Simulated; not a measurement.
# I2Sb2Hf2S4, HSE06: a self-consistent calculation at fixed positions

Program: an electronic-structure code (development build), plane waves with its own PAW datasets. The cell is a crystal's, with a point defect. It was generated, and needn't be a real material.

## Input

Lengths are in Å, energies in eV and positions fractional. Keys for the starting density, mixing and convergence are left out.

```yaml
crystal:
  lattice:
    - [0.001985, 3.975808, 0.041714]
    - [6.655172, -1.984629, 0.01741]
    - [0.165806, -0.104308, -10.193461]
  atoms:
    - { symbol: I, position: [0.348058, 0.718255, 0.946731] }
    - { symbol: I, position: [0.667076, 0.271062, 0.100652] }
    - { symbol: Sb, position: [0.263283, 0.554322, 0.303788] }
    - { symbol: Sb, position: [0.693195, 0.462041, 0.712921] }
    - { symbol: Hf, position: [0.011445, 0.130745, 0.718393] }
    - { symbol: S, position: [0.876148, 0.870016, 0.245657] }
    - { symbol: S, position: [0.387566, 0.694163, 0.542451] }
    - { symbol: S, position: [0.718944, 0.33009, 0.438117] }
    - { symbol: S, position: [0.969394, 0.003983, 0.496973] }
    - { symbol: Hf, position: [0.023612, 0.026849, 0.011495] }
kpoints:
  mp_grid: { grid: [4, 2, 1], shift: [0, 0, 0] }
magnetization:
  spin_polarized: false
scf:
  occupations: { method: fermi_dirac }
hamiltonian:
  pseudopotentials: { kind: paw }
  xc: hse06
basis:
  ecutwfc: 420
```

## Result

The hybrid ran on the mesh above. Its free energy and density were then corrected to a 5×3×2 mesh, by adding the change that a PBE run showed between the two meshes.

- Free energy: -63063.8671 eV per cell, -6306.3867 eV per atom (its zero depends on the PAW datasets)
- Valence electrons: 140
- k-points at the start of the run: 6
- Spin: not polarised

Electrons near each atom are the smooth valence density's integral over a sphere (radii in Å: I 1.40, Sb 1.40, Hf 1.40, S 1.32). The spheres may overlap, only waves up to 11 Å⁻¹ are summed, and the values aren't ionic charges.

| Atom | Electrons |
|---|---|
| I 1 | 15.13 |
| I 2 | 15.23 |
| Sb 3 | 12.79 |
| Sb 4 | 12.99 |
| Hf 5 | 23.82 |
| S 6 | 5.21 |
| S 7 | 5.07 |
| S 8 | 5.08 |
| S 9 | 5.15 |
| Hf 10 | 23.89 |

Long-wave Fourier components of the smooth valence density, as its integral over the cell times exp(-iG·r), in electrons:

| h k l | d, Å | Re | Im |
|---|---|---|---|
| 0 0 1 | 10.193 | 24.0 | 12.4 |
| 0 1 0 | 6.656 | 13.5 | -16.1 |
| 0 1 1 | 5.600 | 31.3 | 10.3 |
| 0 1 -1 | 5.546 | 10.1 | -9.32 |
| 0 0 2 | 5.096 | 3.37 | -13.4 |
| 0 1 2 | 4.067 | -3.79 | 3.18 |
| 0 1 -2 | 4.026 | 45.2 | 23.8 |
| 1 0 0 | 3.810 | 24.5 | 0.14 |
| 1 -1 0 | 3.808 | 18.1 | 16.5 |
| 1 -1 -1 | 3.594 | 5.03 | -18.5 |
| 1 0 -1 | 3.589 | 9.27 | -16.8 |
| 1 0 1 | 3.550 | 1.01 | 9.43 |
| 1 -1 1 | 3.540 | -0.23 | 13.4 |
| 0 0 3 | 3.397 | 38.5 | -20.5 |

This state isn't known to be the ground state.
